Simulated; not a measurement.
# Na2Sc2O4, r2SCAN: a self-consistent calculation at fixed positions

Program: an electronic-structure code (development build), plane waves with its own PAW datasets. The cell is disordered. It was generated, and needn't be a real material.

## Input

Lengths are in Å, energies in eV and positions fractional. Keys for the starting density, mixing and convergence are left out.

```yaml
crystal:
  lattice:
    - [4.613491, 0.522025, -0.685986]
    - [-0.479517, 4.083123, 0.523241]
    - [-0.182557, 0.495624, 5.338895]
  atoms:
    - { symbol: Na, position: [0.406732, 0.35708, 0.015041] }
    - { symbol: Na, position: [0.595857, 0.21912, 0.538553] }
    - { symbol: Sc, position: [0.053908, 0.892928, 0.330849] }
    - { symbol: Sc, position: [0.883737, 0.648789, 0.816075] }
    - { symbol: O, position: [0.159804, 0.384597, 0.371058] }
    - { symbol: O, position: [0.370099, 0.87816, 0.811027] }
    - { symbol: O, position: [0.690501, 0.968124, 0.01094] }
    - { symbol: O, position: [0.176704, 0.19977, 0.669145] }
kpoints:
  mp_grid: { grid: [4, 5, 4], shift: [0.5, 0.0, 0.0] }
magnetization:
  spin_polarized: false
scf:
  occupations: { method: fermi_dirac, width: 0.0291 }
  lower_state_search: "off"
hamiltonian:
  pseudopotentials: { kind: paw }
  xc: r2scan
basis:
  ecutwfc: 500
```

## Result

- Free energy: -9527.0983 eV per cell, -1190.8873 eV per atom (its zero depends on the PAW datasets)
- Energy extrapolated to zero smearing: -9527.0980 eV per cell
- Valence electrons: 64
- k-points at the start of the run: 40
- Spin: not polarised

Electrons near each atom are the smooth valence density's integral over a sphere (radii in Å: Na 1.40, Sc 1.40, O 0.95). The spheres may overlap, only waves up to 11 Å⁻¹ are summed, and the values aren't ionic charges.

| Atom | Electrons |
|---|---|
| Na 1 | 8.75 |
| Na 2 | 8.70 |
| Sc 3 | 9.77 |
| Sc 4 | 9.58 |
| O 5 | 5.73 |
| O 6 | 5.66 |
| O 7 | 5.66 |
| O 8 | 5.67 |

Long-wave Fourier components of the smooth valence density, as the integral over the cell of the density times exp(-iG·r), in electrons:

| h k l | d, Å | Re | Im |
|---|---|---|---|
| 0 0 1 | 5.159 | 0.53 | 6.88 |
| 1 0 0 | 4.626 | 1.05 | -5.16 |
| 0 1 0 | 4.042 | 4.82 | -5.34 |
| 1 0 -1 | 3.773 | -3.90 | 8.53 |
| 0 1 1 | 3.588 | -3.86 | 6.82 |
| 1 0 1 | 3.188 | -9.90 | -1.68 |
| 1 1 0 | 3.067 | -7.05 | 14.0 |
| 1 -1 0 | 3.021 | 5.53 | -8.89 |
| 1 -1 -1 | 2.988 | -0.80 | 8.57 |
| 0 1 -1 | 2.888 | -0.61 | 7.69 |
| 1 1 1 | 2.703 | 2.31 | -6.00 |
| 0 0 2 | 2.579 | 3.97 | 7.47 |
| 1 1 -1 | 2.574 | -11.4 | 11.0 |
| 1 0 -2 | 2.433 | -17.8 | -3.34 |

This state isn't known to be the ground state.
